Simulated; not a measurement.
# Sn9Co3Tm3, PBE: a self-consistent calculation at fixed positions

Program: an electronic-structure code (development build), plane waves with its own PAW datasets. The cell is a known structure type with other elements put in, then strained and with its atoms displaced. It was generated, and needn't be a real material.

## Input

Lengths are in Å, energies in eV and positions fractional. Keys for the starting density, mixing and convergence are left out.

```yaml
crystal:
  lattice:
    - [6.638377, -0.009584, 0.004085]
    - [-0.009584, 6.634258, 0.016429]
    - [0.004085, 0.016429, 6.627532]
  atoms:
    - { symbol: Sn, position: [0.500043, 0.494858, 0.493524] }
    - { symbol: Sn, position: [0.213872, 0.214314, 0.206711] }
    - { symbol: Sn, position: [0.797665, 0.216579, 0.214538] }
    - { symbol: Sn, position: [0.783629, 0.788065, 0.214586] }
    - { symbol: Sn, position: [0.208737, 0.790783, 0.216938] }
    - { symbol: Sn, position: [0.214056, 0.793251, 0.790254] }
    - { symbol: Sn, position: [0.797926, 0.780558, 0.795525] }
    - { symbol: Sn, position: [0.794185, 0.21451, 0.786275] }
    - { symbol: Sn, position: [0.217399, 0.212768, 0.788255] }
    - { symbol: Co, position: [0.504986, 0.990532, 0.003798] }
    - { symbol: Co, position: [0.000343, 0.503004, 0.000139] }
    - { symbol: Co, position: [0.007408, 0.996384, 0.507915] }
    - { symbol: Tm, position: [0.001011, 0.499328, 0.49934] }
    - { symbol: Tm, position: [0.501574, 0.002425, 0.496793] }
    - { symbol: Tm, position: [0.493334, 0.489675, 0.991223] }
kpoints:
  mp_grid: { grid: [3, 3, 3], shift: [0.5, 0.5, 0.0] }
magnetization:
  spin_polarized: false
scf:
  occupations: { method: fermi_dirac }
  lower_state_search: "off"
hamiltonian:
  pseudopotentials: { kind: paw }
  xc: pbe
basis:
  ecutwfc: 420
```

## Result

- Free energy: -108332.0134 eV per cell, -7222.1342 eV per atom (its zero depends on the PAW datasets)
- Energy extrapolated to zero smearing: -108331.4768 eV per cell
- Valence electrons: 246
- k-points at the start of the run: 14
- Spin: not polarised

Electrons near each atom are the smooth valence density's integral over a sphere (radii in Å: Sn 1.40, Co 1.39, Tm 1.40). The spheres may overlap, only waves up to 11 Å⁻¹ are summed, and the values aren't ionic charges.

| Atom | Electrons |
|---|---|
| Sn 1 | 12.21 |
| Sn 2 | 12.52 |
| Sn 3 | 12.50 |
| Sn 4 | 12.51 |
| Sn 5 | 12.51 |
| Sn 6 | 12.54 |
| Sn 7 | 12.52 |
| Sn 8 | 12.48 |
| Sn 9 | 12.53 |
| Co 10 | 16.65 |
| Co 11 | 16.70 |
| Co 12 | 16.67 |
| Tm 13 | 21.07 |
| Tm 14 | 21.04 |
| Tm 15 | 21.06 |

Long-wave Fourier components of the smooth valence density, as its integral over the cell times exp(-iG·r), in electrons:

| h k l | d, Å | Re | Im |
|---|---|---|---|
| 1 0 0 | 6.638 | 7.04 | -1.63 |
| 0 1 0 | 6.634 | 5.19 | -0.76 |
| 0 0 1 | 6.628 | 6.15 | 0.31 |
| 0 1 1 | 4.700 | -18.3 | -0.35 |
| 1 -1 0 | 4.699 | -17.9 | -1.83 |
| 1 0 1 | 4.693 | -17.5 | 0.83 |
| 1 0 -1 | 4.687 | -18.7 | -0.85 |
| 1 1 0 | 4.686 | -19.0 | 0.96 |
| 0 1 -1 | 4.677 | -18.8 | 1.00 |
| 1 -1 -1 | 3.838 | 2.14 | -0.43 |
| 1 1 1 | 3.834 | 1.05 | 3.23 |
| 1 -1 1 | 3.829 | 5.24 | 3.42 |
| 1 1 -1 | 3.818 | 1.64 | -1.14 |
| 2 0 0 | 3.319 | 36.6 | 1.40 |

This state isn't known to be the ground state.
